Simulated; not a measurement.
# S4, Hartree-Fock: a self-consistent calculation at fixed positions

Program: an electronic-structure code (development build), plane waves with its own PAW datasets. The cell is a known structure type with other elements put in, at an estimated volume. It was generated, and needn't be a real material.

## Input

Lengths are in Å, energies in eV and positions fractional. Keys for the starting density, mixing and convergence are left out.

```yaml
crystal:
  lattice:
    - [2.30689, 1.573986, 0.0]
    - [2.30689, -1.573986, 0.0]
    - [0.0, 0.0, -7.246006]
  atoms:
    - { symbol: S, position: [0.194, 0.806, 0.872] }
    - { symbol: S, position: [0.306, 0.694, 0.372] }
    - { symbol: S, position: [0.806, 0.194, 0.128] }
    - { symbol: S, position: [0.694, 0.306, 0.628] }
kpoints:
  mp_grid: { grid: [4, 4, 2], shift: [0, 0, 0] }
magnetization:
  spin_polarized: false
scf:
  occupations: { method: methfessel_paxton, width: 0.051 }
hamiltonian:
  pseudopotentials: { kind: paw }
  xc: hf
basis:
  ecutwfc: 420
```

## Result

The hybrid ran on the mesh above. Its free energy and density were then corrected to a 7×7×3 mesh, by adding the change that a PBE run showed between the two meshes.

- Free energy: -3537.9297 eV per cell, -884.4824 eV per atom (its zero depends on the PAW datasets)
- Valence electrons: 24
- k-points at the start of the run: 14
- Spin: not polarised

Electrons near each atom are the smooth valence density's integral over a sphere (radii in Å: S 1.32). The spheres may overlap, only waves up to 11 Å⁻¹ are summed, and the values aren't ionic charges.

| Atom | Electrons |
|---|---|
| S 1 | 5.43 |
| S 2 | 5.43 |
| S 3 | 5.43 |
| S 4 | 5.43 |

Long-wave Fourier components of the smooth valence density, as its integral over the cell times exp(-iG·r), in electrons:

| h k l | d, Å | Re | Im |
|---|---|---|---|
| 0 0 2 | 3.623 | -0.47 | 0.00 |
| 0 1 1 | 2.447 | 1.51 | 0.00 |
| 0 1 -1 | 2.447 | 1.51 | 0.00 |
| 1 0 1 | 2.447 | 1.51 | 0.00 |
| 1 0 -1 | 2.447 | 1.51 | 0.00 |
| 1 1 0 | 2.307 | 5.01 | 0.00 |
| 0 1 2 | 2.112 | -3.80 | 0.00 |
| 0 1 -2 | 2.112 | 3.80 | 0.00 |
| 1 0 2 | 2.112 | 3.80 | 0.00 |
| 1 0 -2 | 2.112 | -3.80 | 0.00 |
| 1 1 2 | 1.946 | -0.13 | 0.00 |
| 1 1 -2 | 1.946 | -0.13 | 0.00 |
| 0 0 4 | 1.812 | -2.10 | 0.00 |
| 0 1 3 | 1.770 | -0.44 | 0.00 |

A later search on this cell and these settings reached a state 117 meV per atom lower, so the state above isn't the ground state.
